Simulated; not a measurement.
# Ni2, PBE: a self-consistent calculation at fixed positions

Program: an electronic-structure code (development build), plane waves with its own PAW datasets. The system is an isolated atom, molecule or cluster in a periodic box.

## Input

Lengths are in Å, energies in eV and positions fractional. Keys for the starting density, mixing and convergence are left out.

```yaml
crystal:
  lattice:
    - [11.920447, 0.0, 0.0]
    - [0.0, 12.651467, 0.0]
    - [0.0, 0.0, 11.002385]
  atoms:
    - { symbol: Ni, position: [0.60719, 0.695414, 0.54201] }
    - { symbol: Ni, position: [0.540315, 0.513155, 0.449318] }
kpoints:
  mp_grid: { grid: [1, 1, 1], shift: [0.0, 0.0, 0.0] }
magnetization:
  spin_polarized: false
scf:
  occupations: { method: fermi_dirac }
  lower_state_search: "off"
hamiltonian:
  pseudopotentials: { kind: paw }
  xc: pbe
basis:
  ecutwfc: 420
```

## Result

- Free energy: -11671.6523 eV per cell, -5835.8261 eV per atom (its zero depends on the PAW datasets)
- Energy extrapolated to zero smearing: -11671.3707 eV per cell
- Valence electrons: 36
- k-points at the start of the run: 1
- Spin: not polarised

Electrons near each atom are the smooth valence density's integral over a sphere (radii in Å: Ni 1.38). The spheres may overlap, only waves up to 11 Å⁻¹ are summed, and the values aren't ionic charges.

| Atom | Electrons |
|---|---|
| Ni 1 | 16.88 |
| Ni 2 | 16.88 |

Long-wave Fourier components of the smooth valence density, as its integral over the cell times exp(-iG·r), in electrons:

| h k l | d, Å | Re | Im |
|---|---|---|---|
| 0 1 0 | 12.652 | -23.6 | 18.1 |
| 1 0 0 | 11.920 | -30.8 | 15.4 |
| 0 0 1 | 11.002 | -33.6 | -0.92 |
| 1 1 0 | 8.676 | 10.8 | -22.2 |
| 1 -1 0 | 8.676 | 31.7 | 6.16 |
| 0 1 1 | 8.302 | 18.3 | -13.3 |
| 0 1 -1 | 8.302 | 25.7 | -20.8 |
| 1 0 1 | 8.085 | 27.3 | -12.7 |
| 1 0 -1 | 8.085 | 30.2 | -16.1 |
| 1 1 1 | 6.813 | -7.55 | 14.5 |
| 1 1 -1 | 6.813 | -12.3 | 27.1 |
| 1 -1 1 | 6.813 | -32.8 | -7.30 |
| 1 -1 -1 | 6.813 | -26.5 | -4.40 |
| 0 2 0 | 6.326 | 3.63 | -13.6 |

This state isn't known to be the ground state.
